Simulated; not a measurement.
# Li2Rh2Sn8Ge, a composed functional: a self-consistent calculation at fixed positions

Program: an electronic-structure code (development build), plane waves with its own PAW datasets. The cell is a crystal's, with a point defect. It was generated, and needn't be a real material.

## Input

Lengths are in Å, energies in eV and positions fractional. Keys for the starting density, mixing and convergence are left out.

```yaml
crystal:
  lattice:
    - [0.096179, 6.785312, -0.024358]
    - [6.552035, 0.096179, -0.015593]
    - [3.337557, 3.461756, -5.958957]
  atoms:
    - { symbol: Li, position: [0.991192, 0.994096, 0.005839] }
    - { symbol: Li, position: [0.501285, 0.498745, 0.998315] }
    - { symbol: Rh, position: [0.247403, 0.248792, 0.49691] }
    - { symbol: Rh, position: [0.750122, 0.761038, 0.499697] }
    - { symbol: Sn, position: [0.708264, 0.520637, 0.274921] }
    - { symbol: Sn, position: [0.526335, 0.028403, 0.269746] }
    - { symbol: Sn, position: [0.024954, 0.195262, 0.275062] }
    - { symbol: Sn, position: [0.211522, 0.710681, 0.270159] }
    - { symbol: Sn, position: [0.797215, 0.294656, 0.727274] }
    - { symbol: Sn, position: [0.981937, 0.797254, 0.725609] }
    - { symbol: Sn, position: [0.481082, 0.980415, 0.722508] }
    - { symbol: Sn, position: [0.293889, 0.476099, 0.729766] }
    - { symbol: Ge, position: [0.758006, 0.352662, 0.999691] }
kpoints:
  mp_grid: { grid: [3, 3, 3], shift: [0.5, 0.5, 0.5] }
magnetization:
  spin_polarized: false
scf:
  occupations: { method: fermi_dirac }
  lower_state_search: "off"
hamiltonian:
  pseudopotentials: { kind: paw }
  xc: { exchange: r2scan, correlation: pbe }
basis:
  ecutwfc: 500
```

## Result

- Free energy: -65845.8276 eV per cell, -5065.0637 eV per atom (its zero depends on the PAW datasets)
- Energy extrapolated to zero smearing: -65845.7799 eV per cell
- Valence electrons: 166
- k-points at the start of the run: 14
- Spin: not polarised

Electrons near each atom are the smooth valence density's integral over a sphere (radii in Å: Li 1.40, Rh 1.40, Sn 1.40, Ge 1.40). The spheres may overlap, only waves up to 11 Å⁻¹ are summed, and the values aren't ionic charges.

| Atom | Electrons |
|---|---|
| Li 1 | 2.74 |
| Li 2 | 3.35 |
| Rh 3 | 16.28 |
| Rh 4 | 16.29 |
| Sn 5 | 12.23 |
| Sn 6 | 12.60 |
| Sn 7 | 12.22 |
| Sn 8 | 12.17 |
| Sn 9 | 12.52 |
| Sn 10 | 12.26 |
| Sn 11 | 12.19 |
| Sn 12 | 12.19 |
| Ge 13 | 14.07 |

Long-wave Fourier components of the smooth valence density, as its integral over the cell times exp(-iG·r), in electrons:

| h k l | d, Å | Re | Im |
|---|---|---|---|
| 0 0 1 | 5.939 | -26.2 | -0.42 |
| 1 0 1 | 5.908 | 0.08 | 12.7 |
| 1 0 0 | 5.872 | 0.88 | 12.6 |
| 0 1 1 | 5.747 | -9.15 | -10.7 |
| 0 1 0 | 5.725 | -5.11 | -10.5 |
| 1 1 1 | 4.781 | 16.0 | -8.09 |
| 1 -1 0 | 4.645 | -2.49 | -5.95 |
| 1 1 2 | 3.739 | -9.75 | -6.43 |
| 1 1 0 | 3.709 | -8.39 | -5.97 |
| 1 -1 1 | 3.662 | -27.3 | -7.46 |
| 1 -1 -1 | 3.656 | -26.0 | -6.07 |
| 1 0 2 | 3.430 | 0.88 | 11.3 |
| 1 0 -1 | 3.409 | 0.30 | 9.94 |
| 0 1 2 | 3.395 | -5.03 | -9.18 |

This state isn't known to be the ground state.
